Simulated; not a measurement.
# RuC2, r2SCAN +U: a self-consistent calculation at fixed positions

Program: an electronic-structure code (development build), plane waves with its own PAW datasets. The cell is a known structure type with other elements put in, then strained and with its atoms displaced. It was generated, and needn't be a real material.

## Input

Lengths are in Å, energies in eV and positions fractional. Keys for the starting density, mixing and convergence are left out.

```yaml
crystal:
  lattice:
    - [-0.020556, 3.254527, 0.074727]
    - [3.259958, -0.020556, 0.008306]
    - [1.612712, 1.554107, -2.829967]
  atoms:
    - { symbol: Ru, position: [0.000263, 0.999846, 0.996382] }
    - { symbol: C, position: [0.386738, 0.39847, 0.214929] }
    - { symbol: C, position: [0.601089, 0.598522, 0.781181] }
kpoints:
  mp_grid: { grid: [6, 6, 6], shift: [0.0, 0.0, 0.0] }
magnetization:
  spin_polarized: false
scf:
  occupations: { method: fermi_dirac }
  lower_state_search: "off"
hamiltonian:
  pseudopotentials: { kind: paw }
  xc: r2scan
  hubbard:
    projectors: all-electron-ortho-atomic
    sites: [{ species: Ru, l: d, u_eff: 2.66 }]
basis:
  ecutwfc: 500
```

## Result

- Free energy: -6388.1307 eV per cell, -2129.3769 eV per atom (its zero depends on the PAW datasets)
- Energy extrapolated to zero smearing: -6388.1289 eV per cell
- Valence electrons: 24
- k-points at the start of the run: 112
- Spin: not polarised

Electrons near each atom are the smooth valence density's integral over a sphere (radii in Å: Ru 1.40, C 1.06). The spheres may overlap, only waves up to 11 Å⁻¹ are summed, and the values aren't ionic charges.

| Atom | Electrons |
|---|---|
| Ru 1 | 15.09 |
| C 2 | 4.37 |
| C 3 | 4.37 |

Eigenvalues of the Hubbard occupation matrices (for one spin):

- Ru 1 4d: 0.26 0.38 0.91 0.91 0.99

Long-wave Fourier components of the smooth valence density, as its integral over the cell times exp(-iG·r), in electrons:

| h k l | d, Å | Re | Im |
|---|---|---|---|
| 1 0 0 | 2.885 | 5.85 | -0.16 |
| 0 0 1 | 2.869 | 9.95 | 0.22 |
| 0 1 0 | 2.841 | 5.64 | -0.03 |
| 0 1 1 | 2.828 | 5.90 | 0.15 |
| 1 0 1 | 2.776 | 5.68 | 0.02 |
| 1 -1 0 | 2.317 | 10.6 | 0.07 |
| 1 1 1 | 2.288 | 10.3 | 0.35 |
| 1 -1 -1 | 1.828 | 5.30 | -0.12 |
| 1 1 0 | 1.820 | 5.44 | 0.02 |
| 1 -1 1 | 1.778 | 5.17 | 0.12 |
| 1 1 2 | 1.759 | 4.86 | 0.23 |
| 1 0 -1 | 1.682 | 4.61 | -0.09 |
| 0 1 -1 | 1.654 | 4.37 | -0.09 |
| 0 1 2 | 1.646 | 4.42 | 0.20 |

This state isn't known to be the ground state.
